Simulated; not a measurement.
# Ca4Cd2As4, r2SCAN: a self-consistent calculation at fixed positions

Program: an electronic-structure code (development build), plane waves with its own PAW datasets. The cell is a known structure type with other elements put in, then strained and with its atoms displaced. It was generated, and needn't be a real material.

## Input

Lengths are in Å, energies in eV and positions fractional. Keys for the starting density, mixing and convergence are left out.

```yaml
crystal:
  lattice:
    - [4.399479, -0.108817, -0.087684]
    - [2.406609, -8.189039, 0.118344]
    - [0.149664, 0.145616, -7.418689]
  atoms:
    - { symbol: Ca, position: [0.318993, 0.39865, 0.372062] }
    - { symbol: Ca, position: [0.698773, 0.589207, 0.904692] }
    - { symbol: Ca, position: [0.467805, 0.053524, 0.759517] }
    - { symbol: Ca, position: [0.547144, 0.934298, 0.228089] }
    - { symbol: Cd, position: [0.076667, 0.781615, 0.576465] }
    - { symbol: Cd, position: [0.978842, 0.171336, 0.063704] }
    - { symbol: As, position: [0.061009, 0.871733, 0.949923] }
    - { symbol: As, position: [0.918073, 0.142029, 0.46464] }
    - { symbol: As, position: [0.347852, 0.320149, 0.004116] }
    - { symbol: As, position: [0.690037, 0.644032, 0.49231] }
kpoints:
  mp_grid: { grid: [4, 3, 3], shift: [0.5, 0.5, 0.5] }
magnetization:
  spin_polarized: false
scf:
  occupations: { method: fermi_dirac, width: 0.0157 }
  lower_state_search: "off"
hamiltonian:
  pseudopotentials: { kind: paw }
  xc: r2scan
basis:
  ecutwfc: 500
```

## Result

- Free energy: -43291.1779 eV per cell, -4329.1178 eV per atom (its zero depends on the PAW datasets)
- Energy extrapolated to zero smearing: -43291.1779 eV per cell
- Valence electrons: 140
- k-points at the start of the run: 18
- Spin: not polarised

Electrons near each atom are the smooth valence density's integral over a sphere (radii in Å: Ca 1.40, Cd 1.40, As 1.40). The spheres may overlap, only waves up to 11 Å⁻¹ are summed, and the values aren't ionic charges.

| Atom | Electrons |
|---|---|
| Ca 1 | 8.41 |
| Ca 2 | 8.31 |
| Ca 3 | 8.46 |
| Ca 4 | 8.40 |
| Cd 5 | 18.85 |
| Cd 6 | 18.97 |
| As 7 | 14.21 |
| As 8 | 14.02 |
| As 9 | 14.33 |
| As 10 | 14.22 |

Long-wave Fourier components of the smooth valence density, as its integral over the cell times exp(-iG·r), in electrons:

| h k l | d, Å | Re | Im |
|---|---|---|---|
| 0 1 0 | 8.122 | 18.5 | -0.62 |
| 0 0 1 | 7.410 | 3.07 | 0.23 |
| 0 1 -1 | 5.589 | 27.1 | -26.6 |
| 0 1 1 | 5.365 | -10.8 | -24.3 |
| 1 1 0 | 4.296 | 12.8 | 0.34 |
| 1 0 0 | 4.186 | 21.7 | -1.64 |
| 0 2 0 | 4.061 | -21.8 | -7.98 |
| 1 1 1 | 3.766 | -8.56 | -0.53 |
| 1 0 1 | 3.726 | 1.16 | -10.0 |
| 0 0 2 | 3.705 | 51.2 | 0.50 |
| 1 1 -1 | 3.669 | 4.02 | -5.10 |
| 0 2 -1 | 3.624 | 1.41 | 17.8 |
| 1 0 -1 | 3.569 | -3.39 | -14.5 |
| 0 2 1 | 3.501 | 6.22 | 14.3 |

This state isn't known to be the ground state.
